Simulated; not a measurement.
# N20, PBE: a self-consistent calculation at fixed positions

Program: an electronic-structure code (development build), plane waves with its own PAW datasets. The cell is a slab in vacuum. It was generated, and needn't be a real material.

## Input

Lengths are in Å, energies in eV and positions fractional. Keys for the starting density, mixing and convergence are left out.

```yaml
crystal:
  lattice:
    - [5.594005, 0.0, 0.0]
    - [-0.061479, -5.758442, 0.0]
    - [0.0, 0.0, 40.824979]
  atoms:
    - { symbol: "N", position: [0.042669, 0.031753, 0.037773] }
    - { symbol: "N", position: [0.066899, 0.012983, 0.177304] }
    - { symbol: "N", position: [0.092122, 0.01847, 0.31221] }
    - { symbol: "N", position: [0.112269, 0.991683, 0.449666] }
    - { symbol: "N", position: [0.134042, 0.985911, 0.585957] }
    - { symbol: "N", position: [0.48122, 0.533643, 0.030558] }
    - { symbol: "N", position: [0.489777, 0.522498, 0.165648] }
    - { symbol: "N", position: [0.541121, 0.51516, 0.305727] }
    - { symbol: "N", position: [0.556411, 0.512457, 0.439254] }
    - { symbol: "N", position: [0.57403, 0.497433, 0.579392] }
    - { symbol: "N", position: [0.558185, 0.979812, 0.099429] }
    - { symbol: "N", position: [0.571835, 0.960824, 0.235278] }
    - { symbol: "N", position: [0.602927, 0.938894, 0.375261] }
    - { symbol: "N", position: [0.619305, 0.920743, 0.51] }
    - { symbol: "N", position: [0.654474, 0.939122, 0.647462] }
    - { symbol: "N", position: [0.000294, 0.447362, 0.108381] }
    - { symbol: "N", position: [0.007608, 0.450906, 0.245201] }
    - { symbol: "N", position: [0.042008, 0.457868, 0.38177] }
    - { symbol: "N", position: [0.063793, 0.425103, 0.51612] }
    - { symbol: "N", position: [0.098418, 0.431186, 0.654543] }
kpoints:
  mp_grid: { grid: [3, 3, 1], shift: [0.5, 0.5, 0.0] }
magnetization:
  spin_polarized: false
scf:
  occupations: { method: fermi_dirac }
  lower_state_search: "off"
hamiltonian:
  pseudopotentials: { kind: paw }
  xc: pbe
basis:
  ecutwfc: 420
```

## Result

- Free energy: -7526.9140 eV per cell, -376.3457 eV per atom (its zero depends on the PAW datasets)
- Energy extrapolated to zero smearing: -7524.6057 eV per cell
- Valence electrons: 100
- k-points at the start of the run: 5
- Spin: not polarised

Electrons near each atom are the smooth valence density's integral over a sphere (radii in Å: N 1.02). The spheres may overlap, only waves up to 11 Å⁻¹ are summed, and the values aren't ionic charges.

| Atom | Electrons |
|---|---|
| N 1 | 3.95 |
| N 2 | 3.94 |
| N 3 | 3.95 |
| N 4 | 3.94 |
| N 5 | 3.94 |
| N 6 | 3.96 |
| N 7 | 3.94 |
| N 8 | 3.95 |
| N 9 | 3.94 |
| N 10 | 3.94 |
| N 11 | 3.94 |
| N 12 | 3.94 |
| N 13 | 3.94 |
| N 14 | 3.94 |
| N 15 | 3.95 |
| N 16 | 3.94 |
| N 17 | 3.94 |
| N 18 | 3.94 |
| N 19 | 3.95 |
| N 20 | 3.96 |

Long-wave Fourier components of the smooth valence density, as its integral over the cell times exp(-iG·r), in electrons:

| h k l | d, Å | Re | Im |
|---|---|---|---|
| 0 0 1 | 40.825 | -21.6 | -32.6 |
| 0 0 2 | 20.413 | 8.63 | -19.7 |
| 0 0 3 | 13.608 | 2.69 | -0.89 |
| 0 0 4 | 10.206 | -6.67 | -5.95 |
| 0 0 5 | 8.165 | 2.83 | -10.1 |
| 0 0 6 | 6.804 | 2.70 | -0.69 |
| 0 0 7 | 5.832 | -3.44 | -2.69 |
| 0 1 0 | 5.758 | 0.17 | 0.37 |
| 0 1 1 | 5.702 | 0.16 | -1.57 |
| 0 1 -1 | 5.702 | 0.24 | -1.45 |
| 1 0 0 | 5.594 | 0.54 | -0.52 |
| 0 1 2 | 5.542 | -1.25 | 0.00 |
| 0 1 -2 | 5.542 | 1.38 | 2.03 |
| 1 0 1 | 5.542 | -1.16 | -0.59 |

This state isn't known to be the ground state.
